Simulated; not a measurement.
# Eu3Pd3Cd3, PBE: a self-consistent calculation at fixed positions

Program: an electronic-structure code (development build), plane waves with its own PAW datasets. The cell is disordered. It was generated, and needn't be a real material.

## Input

Lengths are in Å, energies in eV and positions fractional. Keys for the starting density, mixing and convergence are left out.

```yaml
crystal:
  lattice:
    - [6.422717, 0.354669, -0.796764]
    - [1.167443, 5.669327, 0.161292]
    - [-0.420816, -1.227144, 6.046719]
  atoms:
    - { symbol: Eu, position: [0.867061, 0.939748, 0.353248] }
    - { symbol: Eu, position: [0.924752, 0.106995, 0.892632] }
    - { symbol: Eu, position: [0.577241, 0.524628, 0.16745] }
    - { symbol: Pd, position: [0.139485, 0.469573, 0.193533] }
    - { symbol: Pd, position: [0.148711, 0.398868, 0.70416] }
    - { symbol: Pd, position: [0.751641, 0.668749, 0.685106] }
    - { symbol: Cd, position: [0.317908, 0.785791, 0.654653] }
    - { symbol: Cd, position: [0.295468, 0.018149, 0.284697] }
    - { symbol: Cd, position: [0.529326, 0.320466, 0.568448] }
kpoints:
  mp_grid: { grid: [3, 3, 3], shift: [0.5, 0.5, 0.5] }
magnetization:
  spin_polarized: false
scf:
  occupations: { method: fermi_dirac }
  lower_state_search: "off"
hamiltonian:
  pseudopotentials: { kind: paw }
  xc: pbe
basis:
  ecutwfc: 420
```

## Result

- Free energy: -71962.4111 eV per cell, -7995.8235 eV per atom (its zero depends on the PAW datasets)
- Energy extrapolated to zero smearing: -71961.1427 eV per cell
- Valence electrons: 165
- k-points at the start of the run: 14
- Spin: not polarised

Electrons near each atom are the smooth valence density's integral over a sphere (radii in Å: Eu 1.40, Pd 1.40, Cd 1.40). The spheres may overlap, only waves up to 11 Å⁻¹ are summed, and the values aren't ionic charges.

| Atom | Electrons |
|---|---|
| Eu 1 | 14.84 |
| Eu 2 | 14.85 |
| Eu 3 | 14.77 |
| Pd 4 | 17.18 |
| Pd 5 | 17.15 |
| Pd 6 | 17.24 |
| Cd 7 | 18.83 |
| Cd 8 | 18.90 |
| Cd 9 | 18.98 |

Long-wave Fourier components of the smooth valence density, as its integral over the cell times exp(-iG·r), in electrons:

| h k l | d, Å | Re | Im |
|---|---|---|---|
| 1 0 0 | 6.194 | -0.24 | -15.6 |
| 0 0 1 | 6.003 | -26.0 | 5.00 |
| 0 1 0 | 5.553 | -11.9 | -0.74 |
| 1 0 -1 | 4.706 | 26.9 | 2.53 |
| 1 1 0 | 4.684 | 5.16 | -3.48 |
| 0 1 -1 | 4.390 | 1.02 | 5.87 |
| 1 1 -1 | 4.212 | -1.00 | -12.7 |
| 1 0 1 | 4.001 | 9.80 | 5.73 |
| 0 1 1 | 3.822 | -7.73 | -18.0 |
| 1 -1 0 | 3.742 | 17.1 | 3.58 |
| 1 1 1 | 3.328 | 3.95 | -7.33 |
| 1 -1 -1 | 3.182 | 12.6 | 24.3 |
| 1 -1 1 | 3.170 | -10.0 | 14.0 |
| 2 0 0 | 3.097 | -15.0 | -0.51 |

This state isn't known to be the ground state.
